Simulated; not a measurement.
# BrBi2O4, RPBE: a self-consistent calculation at fixed positions

Program: an electronic-structure code (development build), plane waves with its own PAW datasets. The cell is a crystal's, with a point defect. It was generated, and needn't be a real material.

## Input

Lengths are in Å, energies in eV and positions fractional. Keys for the starting density, mixing and convergence are left out.

```yaml
crystal:
  lattice:
    - [3.796604, -0.020751, 0.03124]
    - [-0.020751, 3.724692, 0.034782]
    - [0.073503, 0.081838, 8.815366]
  atoms:
    - { symbol: Br, position: [0.010768, 0.008843, 0.504304] }
    - { symbol: Bi, position: [0.49352, 0.471096, 0.733191] }
    - { symbol: Bi, position: [0.513317, 0.47798, 0.269395] }
    - { symbol: O, position: [0.508862, 0.996159, 0.857222] }
    - { symbol: O, position: [0.998958, 0.488741, 0.84186] }
    - { symbol: O, position: [0.505387, 0.01137, 0.154422] }
    - { symbol: O, position: [0.004773, 0.510635, 0.165009] }
kpoints:
  mp_grid: { grid: [5, 5, 2], shift: [0.5, 0.5, 0.5] }
magnetization:
  spin_polarized: false
scf:
  occupations: { method: fermi_dirac }
  lower_state_search: "off"
hamiltonian:
  pseudopotentials: { kind: paw }
  xc: rpbe
total_charge: -1
basis:
  ecutwfc: 420
```

## Result

- Free energy: -29875.4263 eV per cell, -4267.9180 eV per atom (its zero depends on the PAW datasets)
- Energy extrapolated to zero smearing: -29875.3410 eV per cell
- Valence electrons: 62
- k-points at the start of the run: 25
- Spin: not polarised

Electrons near each atom are the smooth valence density's integral over a sphere (radii in Å: Br 1.40, Bi 1.40, O 0.95). The spheres may overlap, only waves up to 11 Å⁻¹ are summed, and the values aren't ionic charges.

| Atom | Electrons |
|---|---|
| Br 1 | 6.20 |
| Bi 2 | 13.03 |
| Bi 3 | 13.09 |
| O 4 | 5.57 |
| O 5 | 5.60 |
| O 6 | 5.61 |
| O 7 | 5.62 |

Long-wave Fourier components of the smooth valence density, as its integral over the cell times exp(-iG·r), in electrons:

| h k l | d, Å | Re | Im |
|---|---|---|---|
| 0 0 1 | 8.813 | 3.78 | -0.19 |
| 0 0 2 | 4.407 | -23.7 | 0.51 |
| 1 0 0 | 3.796 | -15.0 | 0.46 |
| 0 1 0 | 3.724 | -14.6 | -3.47 |
| 1 0 1 | 3.508 | -1.15 | 0.55 |
| 1 0 -1 | 3.465 | -2.84 | 0.24 |
| 0 1 1 | 3.454 | -0.15 | 0.41 |
| 0 1 -1 | 3.408 | -1.23 | 0.34 |
| 0 0 3 | 2.938 | -14.4 | 1.57 |
| 1 0 2 | 2.900 | 15.6 | -0.96 |
| 0 1 2 | 2.871 | 18.5 | 1.84 |
| 1 0 -2 | 2.853 | 16.2 | -0.15 |
| 0 1 -2 | 2.818 | 17.9 | 2.53 |
| 1 -1 0 | 2.674 | -0.59 | -2.21 |

This state isn't known to be the ground state.
